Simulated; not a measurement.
# Cu2Fe2F4, r2SCAN +U: a self-consistent calculation at fixed positions

Program: an electronic-structure code (development build), plane waves with its own PAW datasets. The cell is a known structure type with other elements put in, at an estimated volume. It was generated, and needn't be a real material.

## Input

Lengths are in Å, energies in eV and positions fractional. Keys for the starting density, mixing and convergence are left out.

```yaml
crystal:
  lattice:
    - [2.84106132, 0.0, 0.0]
    - [-1.42052518, 2.46043542, 0.0]
    - [0.0, 0.0, 10.29748347]
  atoms:
    - { symbol: Cu, position: [0.0, 0.0, 0.0], spin: 1.0 }
    - { symbol: Cu, position: [0.0, 0.0, 0.5], spin: 1.0 }
    - { symbol: Fe, position: [0.33333, 0.66667, 0.75], spin: 4.0 }
    - { symbol: Fe, position: [0.66666, 0.33333, 0.25], spin: 4.0 }
    - { symbol: F, position: [0.33333, 0.66667, 0.1384] }
    - { symbol: F, position: [0.66666, 0.33333, 0.6384] }
    - { symbol: F, position: [0.33333, 0.66667, 0.3616] }
    - { symbol: F, position: [0.66667, 0.33334, 0.8616] }
kpoints:
  mp_grid: { grid: [7, 7, 2], shift: [0.0, 0.0, 0.0] }
magnetization:
  spin_polarized: true
scf:
  occupations: { method: fermi_dirac }
hamiltonian:
  pseudopotentials: { kind: paw }
  xc: r2scan
  hubbard:
    projectors: atomic
    sites:
      - { species: Cu, l: d, u_eff: 4.2 }
      - { species: Fe, l: d, u_eff: 1.17 }
basis:
  ecutwfc: 500
```

## Result

- Free energy: -25465.6777 eV per cell, -3183.2097 eV per atom (its zero depends on the PAW datasets)
- Energy extrapolated to zero smearing: -25465.6249 eV per cell
- Valence electrons: 98
- k-points at the start of the run: 50 (the crystal's symmetry wasn't imposed)
- Spin: collinear
- Total spin moment of the cell: about 6.7 μB

Electrons near each atom are the smooth valence density's integral over a sphere (radii in Å: Cu 1.40, Fe 1.40, F 0.96). The spheres may overlap, only waves up to 11 Å⁻¹ are summed, and the values aren't ionic charges. The spin moments are the program's own, from other spheres that don't overlap.

| Atom | Electrons | Spin moment, μB |
|---|---|---|
| Cu 1 | 18.57 | 0.00 |
| Cu 2 | 18.57 | 0.00 |
| Fe 3 | 16.18 | 3.02 |
| Fe 4 | 16.18 | 3.02 |
| F 5 | 6.87 | 0.07 |
| F 6 | 6.87 | 0.07 |
| F 7 | 6.87 | 0.07 |
| F 8 | 6.87 | 0.07 |

Long-wave Fourier components of the smooth valence density, as its integral over the cell times exp(-iG·r), in electrons:

| h k l | d, Å | Re | Im |
|---|---|---|---|
| 0 0 2 | 5.149 | 2.09 | 0.00 |
| 0 0 4 | 2.574 | 29.5 | 0.00 |
| 0 1 0 | 2.460 | 6.88 | 0.00 |
| 1 0 0 | 2.460 | 6.86 | 0.00 |
| 1 -1 0 | 2.460 | 6.88 | 0.00 |
| 0 1 1 | 2.393 | -4.78 | 0.00 |
| 0 1 -1 | 2.393 | 4.78 | 0.00 |
| 1 0 1 | 2.393 | 4.73 | 0.00 |
| 1 0 -1 | 2.393 | -4.73 | 0.00 |
| 1 -1 1 | 2.393 | -4.78 | 0.00 |
| 1 -1 -1 | 2.393 | 4.78 | 0.00 |
| 0 1 2 | 2.220 | 35.7 | 0.00 |
| 0 1 -2 | 2.220 | 35.7 | 0.00 |
| 1 0 2 | 2.220 | 35.7 | 0.00 |

This state isn't known to be the ground state.
